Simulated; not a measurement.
# N2Nb2Cr2, HSE06: a self-consistent calculation at fixed positions

Program: an electronic-structure code (development build), plane waves with its own PAW datasets. The cell is strained, with displaced atoms. It was generated, and needn't be a real material.

## Input

Lengths are in Å, energies in eV and positions fractional. Keys for the starting density, mixing and convergence are left out.

```yaml
crystal:
  lattice:
    - [2.985859, -0.05022, 0.007167]
    - [-0.05022, 2.929206, -0.004187]
    - [0.017443, -0.010191, 7.07949]
  atoms:
    - { symbol: "N", position: [0.980448, 0.503587, 0.346212] }
    - { symbol: "N", position: [0.546843, 0.980071, 0.64535] }
    - { symbol: Nb, position: [0.007219, 0.525092, 0.690723] }
    - { symbol: Nb, position: [0.493523, 0.010635, 0.340008] }
    - { symbol: Cr, position: [0.044916, 0.501497, 0.082112] }
    - { symbol: Cr, position: [0.47323, 0.004475, 0.919042] }
kpoints:
  mp_grid: { grid: [4, 4, 2], shift: [0, 0, 0] }
magnetization:
  spin_polarized: false
scf:
  occupations: { method: gaussian, width: 0.1521 }
hamiltonian:
  pseudopotentials: { kind: paw }
  xc: hse06
basis:
  ecutwfc: 420
```

## Result

The hybrid ran on the mesh above. Its free energy and density were then corrected to a 6×6×3 mesh, by adding the change that a PBE run showed between the two meshes.

- Free energy: -16631.5556 eV per cell, -2771.9259 eV per atom (its zero depends on the PAW datasets)
- Valence electrons: 64
- k-points at the start of the run: 20
- Spin: not polarised

Electrons near each atom are the smooth valence density's integral over a sphere (radii in Å: N 1.02, Nb 1.40, Cr 1.40). The spheres may overlap, only waves up to 11 Å⁻¹ are summed, and the values aren't ionic charges.

| Atom | Electrons |
|---|---|
| N 1 | 5.31 |
| N 2 | 5.32 |
| Nb 3 | 12.08 |
| Nb 4 | 12.03 |
| Cr 5 | 14.43 |
| Cr 6 | 14.45 |

Long-wave Fourier components of the smooth valence density, as the integral over the cell of the density times exp(-iG·r), in electrons:

| h k l | d, Å | Re | Im |
|---|---|---|---|
| 0 0 1 | 7.079 | 6.89 | 0.76 |
| 0 0 2 | 3.540 | -0.72 | 1.65 |
| 1 0 0 | 2.985 | -0.12 | -3.39 |
| 0 1 0 | 2.928 | 0.03 | 0.94 |
| 1 0 1 | 2.755 | 0.03 | -6.57 |
| 1 0 -1 | 2.745 | 1.75 | -1.54 |
| 0 1 -1 | 2.708 | 0.19 | -3.53 |
| 0 1 1 | 2.703 | -2.48 | 2.42 |
| 0 0 3 | 2.360 | 14.9 | -2.37 |
| 1 0 2 | 2.287 | -2.17 | -16.8 |
| 1 0 -2 | 2.276 | -1.68 | 13.2 |
| 0 1 -2 | 2.259 | 0.46 | -15.6 |
| 0 1 2 | 2.253 | 3.01 | 14.4 |
| 1 -1 0 | 2.127 | -26.3 | 0.23 |

This state isn't known to be the ground state. Spin polarisation was switched off, and a magnetic state may lie much lower.
